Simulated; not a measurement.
# Cu2O3Cr2, BLYP: a self-consistent calculation at fixed positions

Program: an electronic-structure code (development build), plane waves with its own PAW datasets. The cell is a crystal's, with a point defect. It was generated, and needn't be a real material.

## Input

Lengths are in Å, energies in eV and positions fractional. Keys for the starting density, mixing and convergence are left out.

```yaml
crystal:
  lattice:
    - [3.067191, 0.006512, 0.062854]
    - [-1.527956, 2.605065, 0.010125]
    - [0.240933, 0.183918, 11.724289]
  atoms:
    - { symbol: Cu, position: [0.336035, 0.668712, 0.248916], spin: 1.0 }
    - { symbol: Cu, position: [0.674631, 0.337141, 0.745197], spin: 1.0 }
    - { symbol: O, position: [0.357023, 0.679903, 0.085865], spin: 0.0 }
    - { symbol: O, position: [0.672862, 0.34478, 0.587334], spin: 0.0 }
    - { symbol: O, position: [0.340665, 0.667122, 0.410258], spin: 0.0 }
    - { symbol: Cr, position: [0.989644, 0.972239, 0.989177], spin: 3.0 }
    - { symbol: Cr, position: [0.971632, 0.958854, 0.4958], spin: 3.0 }
kpoints:
  mp_grid: { grid: [7, 7, 2], shift: [0.5, 0.5, 0.5] }
magnetization:
  spin_polarized: true
scf:
  occupations: { method: fermi_dirac }
hamiltonian:
  pseudopotentials: { kind: paw }
  xc: blyp
basis:
  ecutwfc: 420
```

## Result

- Free energy: -21745.7395 eV per cell, -3106.5342 eV per atom (its zero depends on the PAW datasets)
- Energy extrapolated to zero smearing: -21745.7211 eV per cell
- Valence electrons: 84
- k-points at the start of the run: 49
- Spin: collinear
- Total spin moment of the cell: about 6.0 μB

Electrons near each atom are the smooth valence density's integral over a sphere (radii in Å: Cu 1.40, O 0.95, Cr 1.40). The spheres may overlap, only waves up to 11 Å⁻¹ are summed, and the values aren't ionic charges. The spin moments are the program's own, from other spheres that don't overlap.

| Atom | Electrons | Spin moment, μB |
|---|---|---|
| Cu 1 | 18.70 | 0.01 |
| Cu 2 | 18.46 | 0.01 |
| O 3 | 5.66 | -0.01 |
| O 4 | 5.74 | 0.01 |
| O 5 | 5.74 | 0.01 |
| Cr 6 | 13.13 | 2.46 |
| Cr 7 | 13.83 | 2.32 |

Long-wave Fourier components of the smooth valence density, as its integral over the cell times exp(-iG·r), in electrons:

| h k l | d, Å | Re | Im |
|---|---|---|---|
| 0 0 1 | 11.713 | -5.40 | -2.52 |
| 0 0 2 | 5.856 | -3.01 | -3.77 |
| 0 0 3 | 3.904 | 1.62 | -3.63 |
| 0 0 4 | 2.928 | 38.8 | 1.69 |
| 1 0 0 | 2.646 | -2.99 | -0.43 |
| 1 -1 0 | 2.639 | -2.54 | 2.21 |
| 1 0 1 | 2.610 | -27.5 | -1.62 |
| 0 1 0 | 2.607 | -3.21 | 7.63 |
| 1 -1 1 | 2.585 | 30.6 | 4.13 |
| 1 -1 -1 | 2.564 | -26.9 | 2.33 |
| 0 1 1 | 2.562 | 31.0 | 3.32 |
| 1 0 -1 | 2.553 | 30.1 | -6.72 |
| 0 1 -1 | 2.528 | -25.9 | 2.01 |
| 1 0 2 | 2.459 | 29.5 | 4.08 |

This state isn't known to be the ground state.
